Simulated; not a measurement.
# Cs2Lu2Cd2Te6, PBE: a self-consistent calculation at fixed positions

Program: an electronic-structure code (development build), plane waves with its own PAW datasets. The cell is strained, with displaced atoms. It was generated, and needn't be a real material.

## Input

Lengths are in Å, energies in eV and positions fractional. Keys for the starting density, mixing and convergence are left out.

```yaml
crystal:
  lattice:
    - [4.294388, 0.065906, 0.034127]
    - [2.022315, -8.089432, 0.055476]
    - [-0.089635, 0.053244, -11.303803]
  atoms:
    - { symbol: Cs, position: [0.754564, 0.506868, 0.250745] }
    - { symbol: Cs, position: [0.248888, 0.487839, 0.756581] }
    - { symbol: Lu, position: [0.029168, 0.006223, 0.501907] }
    - { symbol: Lu, position: [0.022608, 0.011573, 0.00405] }
    - { symbol: Cd, position: [0.474017, 0.077422, 0.240929] }
    - { symbol: Cd, position: [0.568538, 0.915057, 0.744149] }
    - { symbol: Te, position: [0.392334, 0.231867, 0.455816] }
    - { symbol: Te, position: [0.624866, 0.737655, 0.950883] }
    - { symbol: Te, position: [0.627577, 0.752325, 0.543859] }
    - { symbol: Te, position: [0.374758, 0.240907, 0.036187] }
    - { symbol: Te, position: [0.055886, 0.859088, 0.258293] }
    - { symbol: Te, position: [0.935794, 0.13609, 0.750292] }
kpoints:
  mp_grid: { grid: [4, 3, 2], shift: [0.0, 0.5, 0.5] }
magnetization:
  spin_polarized: false
scf:
  occupations: { method: fermi_dirac }
  lower_state_search: "off"
hamiltonian:
  pseudopotentials: { kind: paw }
  xc: pbe
basis:
  ecutwfc: 420
```

## Result

- Free energy: -99206.0213 eV per cell, -8267.1684 eV per atom (its zero depends on the PAW datasets)
- Energy extrapolated to zero smearing: -99206.0211 eV per cell
- Valence electrons: 204
- k-points at the start of the run: 12
- Spin: not polarised

Electrons near each atom are the smooth valence density's integral over a sphere (radii in Å: Cs 1.40, Lu 1.40, Cd 1.40, Te 1.40). The spheres may overlap, only waves up to 11 Å⁻¹ are summed, and the values aren't ionic charges.

| Atom | Electrons |
|---|---|
| Cs 1 | 6.70 |
| Cs 2 | 6.71 |
| Lu 3 | 22.90 |
| Lu 4 | 22.85 |
| Cd 5 | 18.88 |
| Cd 6 | 18.90 |
| Te 7 | 14.30 |
| Te 8 | 14.20 |
| Te 9 | 14.27 |
| Te 10 | 14.31 |
| Te 11 | 14.26 |
| Te 12 | 14.28 |

Long-wave Fourier components of the smooth valence density, as its integral over the cell times exp(-iG·r), in electrons:

| h k l | d, Å | Re | Im |
|---|---|---|---|
| 0 0 1 | 11.302 | -0.06 | 0.91 |
| 0 1 0 | 8.119 | 84.9 | -1.64 |
| 0 1 -1 | 6.625 | 8.10 | -1.29 |
| 0 1 1 | 6.564 | -12.9 | -3.83 |
| 0 0 2 | 5.651 | 15.6 | -0.93 |
| 0 1 -2 | 4.660 | 9.35 | 0.17 |
| 0 1 2 | 4.617 | 7.54 | -8.06 |
| 1 0 0 | 4.182 | -3.00 | -0.77 |
| 1 1 0 | 4.119 | -5.56 | -5.33 |
| 0 2 0 | 4.060 | 14.8 | -8.91 |
| 1 0 -1 | 3.939 | 16.9 | -1.07 |
| 1 0 1 | 3.905 | -17.1 | -0.53 |
| 1 1 -1 | 3.892 | -17.3 | 0.22 |
| 1 1 1 | 3.848 | 16.6 | -1.64 |

This state isn't known to be the ground state.
